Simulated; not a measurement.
# ZnSr2Se4, BLYP: a self-consistent calculation at fixed positions

Program: an electronic-structure code (development build), plane waves with its own PAW datasets. The cell is a known structure type with other elements put in, at an estimated volume. It was generated, and needn't be a real material.

## Input

Lengths are in Å, energies in eV and positions fractional. Keys for the starting density, mixing and convergence are left out.

```yaml
crystal:
  lattice:
    - [0.0, 5.872264, 0.0]
    - [5.872264, 0.0, 0.0]
    - [2.936132, 2.936132, -5.815707]
  atoms:
    - { symbol: Zn, position: [0.0, 0.0, 0.0] }
    - { symbol: Sr, position: [0.75, 0.25, 0.5] }
    - { symbol: Se, position: [0.38, 0.39, 0.74] }
    - { symbol: Se, position: [0.61, 0.12, 0.26] }
    - { symbol: Se, position: [0.88, 0.87, 0.74] }
    - { symbol: Se, position: [0.13, 0.62, 0.26] }
    - { symbol: Sr, position: [0.5, 0.5, 0.0] }
kpoints:
  mp_grid: { grid: [4, 4, 3], shift: [0.0, 0.0, 0.0] }
magnetization:
  spin_polarized: false
scf:
  occupations: { method: fermi_dirac }
  lower_state_search: "off"
hamiltonian:
  pseudopotentials: { kind: paw }
  xc: blyp
basis:
  ecutwfc: 420
```

## Result

- Free energy: -32363.5166 eV per cell, -4623.3595 eV per atom (its zero depends on the PAW datasets)
- Energy extrapolated to zero smearing: -32363.3533 eV per cell
- Valence electrons: 96
- k-points at the start of the run: 26
- Spin: not polarised

Electrons near each atom are the smooth valence density's integral over a sphere (radii in Å: Zn 1.40, Sr 1.40, Se 1.40). The spheres may overlap, only waves up to 11 Å⁻¹ are summed, and the values aren't ionic charges.

| Atom | Electrons |
|---|---|
| Zn 1 | 11.10 |
| Sr 2 | 8.58 |
| Se 3 | 15.17 |
| Se 4 | 15.17 |
| Se 5 | 15.17 |
| Se 6 | 15.17 |
| Sr 7 | 8.57 |

Long-wave Fourier components of the smooth valence density, as its integral over the cell times exp(-iG·r), in electrons:

| h k l | d, Å | Re | Im |
|---|---|---|---|
| 0 0 1 | 5.816 | 7.03 | 0.00 |
| 0 1 0 | 5.242 | 1.78 | -6.08 |
| 0 1 1 | 5.242 | 1.78 | 6.08 |
| 1 0 0 | 5.242 | 1.78 | 6.08 |
| 1 0 1 | 5.242 | 1.78 | -6.08 |
| 1 1 1 | 4.152 | 9.62 | 0.00 |
| 1 -1 0 | 4.152 | 9.62 | 0.00 |
| 1 1 0 | 3.379 | 19.6 | 47.0 |
| 1 1 2 | 3.379 | 19.6 | -47.0 |
| 1 -1 1 | 3.379 | 19.6 | 47.0 |
| 1 -1 -1 | 3.379 | 19.6 | -47.0 |
| 0 1 2 | 3.236 | 4.68 | -6.02 |
| 0 1 -1 | 3.236 | 4.68 | 6.02 |
| 1 0 2 | 3.236 | 4.68 | 6.02 |

This state isn't known to be the ground state.
